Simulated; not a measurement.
# Hf2Co4, PBE: a self-consistent calculation at fixed positions

Program: an electronic-structure code (development build), plane waves with its own PAW datasets. The cell is strained, with displaced atoms. It was generated, and needn't be a real material.

## Input

Lengths are in Å, energies in eV and positions fractional. Keys for the starting density, mixing and convergence are left out.

```yaml
crystal:
  lattice:
    - [-0.013957, 3.425094, 3.482323]
    - [3.483656, -0.016082, 3.484448]
    - [3.470686, 3.414248, -0.003112]
  atoms:
    - { symbol: Hf, position: [0.996347, 0.992482, 0.988598] }
    - { symbol: Hf, position: [0.234709, 0.242419, 0.21346] }
    - { symbol: Co, position: [0.578114, 0.697531, 0.580149] }
    - { symbol: Co, position: [0.082125, 0.615579, 0.653551] }
    - { symbol: Co, position: [0.625078, 0.593714, 0.149882] }
    - { symbol: Co, position: [0.639551, 0.150512, 0.598594] }
kpoints:
  mp_grid: { grid: [5, 5, 5], shift: [0.5, 0.0, 0.0] }
magnetization:
  spin_polarized: false
scf:
  occupations: { method: fermi_dirac }
  lower_state_search: "off"
hamiltonian:
  pseudopotentials: { kind: paw }
  xc: pbe
basis:
  ecutwfc: 420
```

## Result

- Free energy: -51948.8661 eV per cell, -8658.1444 eV per atom (its zero depends on the PAW datasets)
- Energy extrapolated to zero smearing: -51948.7231 eV per cell
- Valence electrons: 120
- k-points at the start of the run: 63
- Spin: not polarised

Electrons near each atom are the smooth valence density's integral over a sphere (radii in Å: Hf 1.40, Co 1.39). The spheres may overlap, only waves up to 11 Å⁻¹ are summed, and the values aren't ionic charges.

| Atom | Electrons |
|---|---|
| Hf 1 | 24.05 |
| Hf 2 | 24.19 |
| Co 3 | 17.03 |
| Co 4 | 17.03 |
| Co 5 | 17.16 |
| Co 6 | 17.11 |

Long-wave Fourier components of the smooth valence density, as its integral over the cell times exp(-iG·r), in electrons:

| h k l | d, Å | Re | Im |
|---|---|---|---|
| 0 1 0 | 4.013 | 2.55 | -0.07 |
| 1 0 0 | 4.010 | 2.95 | 0.92 |
| 0 0 1 | 3.993 | 1.11 | -2.99 |
| 1 1 1 | 3.989 | -7.56 | 1.94 |
| 1 1 0 | 3.485 | -0.40 | -2.12 |
| 0 1 1 | 3.484 | -4.03 | -2.68 |
| 1 0 1 | 3.428 | 10.2 | -2.26 |
| 1 0 -1 | 2.464 | 30.6 | -12.1 |
| 1 2 1 | 2.464 | 28.7 | 20.4 |
| 1 -1 0 | 2.453 | 26.8 | 2.71 |
| 0 1 -1 | 2.446 | 27.5 | -8.19 |
| 2 1 1 | 2.442 | 29.5 | -1.45 |
| 1 1 2 | 2.434 | 27.5 | 8.99 |
| 0 2 1 | 2.103 | 28.7 | 19.8 |

This state isn't known to be the ground state.
